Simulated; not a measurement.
# Cu2S2Fe2O2, a composed functional: a self-consistent calculation at fixed positions

Program: an electronic-structure code (development build), plane waves with its own PAW datasets. The cell matches entry 7129253 of the Crystallography Open Database, at 1.042 times its volume per atom.

## Input

Lengths are in Å, energies in eV and positions fractional. Keys for the starting density, mixing and convergence are left out.

```yaml
crystal:
  lattice:
    - [3.87444221, 0.0, 0.0]
    - [0.0, 3.87444221, 0.0]
    - [0.0, 0.0, 8.76384858]
  atoms:
    - { symbol: Cu, position: [0.75, 0.25, 0.5] }
    - { symbol: Cu, position: [0.25, 0.75, 0.5] }
    - { symbol: S, position: [0.25, 0.25, 0.3442] }
    - { symbol: S, position: [0.75, 0.75, 0.6558] }
    - { symbol: Fe, position: [0.25, 0.75, 0.0] }
    - { symbol: Fe, position: [0.75, 0.25, 0.0] }
    - { symbol: O, position: [0.25, 0.25, 0.9256] }
    - { symbol: O, position: [0.75, 0.75, 0.0744] }
kpoints:
  mp_grid: { grid: [5, 5, 2], shift: [0.5, 0.5, 0.0] }
magnetization:
  spin_polarized: false
scf:
  occupations: { method: fermi_dirac }
  lower_state_search: "off"
hamiltonian:
  pseudopotentials: { kind: paw }
  xc:
    exchange: { pbe: { weight: 1.0, kappa: 1.202, mu: 0.2108 } }
    correlation: pbe
basis:
  ecutwfc: 420
```

## Result

- Free energy: -25146.7944 eV per cell, -3143.3493 eV per atom (its zero depends on the PAW datasets)
- Energy extrapolated to zero smearing: -25146.5626 eV per cell
- Valence electrons: 94
- k-points at the start of the run: 12
- Spin: not polarised

Electrons near each atom are the smooth valence density's integral over a sphere (radii in Å: Cu 1.40, S 1.32, Fe 1.40, O 0.95). The spheres may overlap, only waves up to 11 Å⁻¹ are summed, and the values aren't ionic charges.

| Atom | Electrons |
|---|---|
| Cu 1 | 18.62 |
| Cu 2 | 18.62 |
| S 3 | 5.29 |
| S 4 | 5.29 |
| Fe 5 | 15.60 |
| Fe 6 | 15.60 |
| O 7 | 5.57 |
| O 8 | 5.57 |

Long-wave Fourier components of the smooth valence density, as its integral over the cell times exp(-iG·r), in electrons:

| h k l | d, Å | Re | Im |
|---|---|---|---|
| 0 0 1 | 8.764 | -1.92 | 0.00 |
| 0 0 2 | 4.382 | 62.6 | 0.00 |
| 0 1 1 | 3.544 | -1.08 | 0.00 |
| 0 1 -1 | 3.544 | 1.08 | 0.00 |
| 1 0 1 | 3.544 | -1.08 | 0.00 |
| 1 0 -1 | 3.544 | 1.08 | 0.00 |
| 0 0 3 | 2.921 | -0.15 | 0.00 |
| 0 1 2 | 2.903 | 11.5 | 0.00 |
| 0 1 -2 | 2.903 | -11.5 | 0.00 |
| 1 0 2 | 2.903 | 11.5 | 0.00 |
| 1 0 -2 | 2.903 | -11.5 | 0.00 |
| 1 1 0 | 2.740 | 36.7 | 0.00 |
| 1 -1 0 | 2.740 | -36.7 | 0.00 |
| 1 1 1 | 2.615 | -11.1 | 0.00 |

This state isn't known to be the ground state.
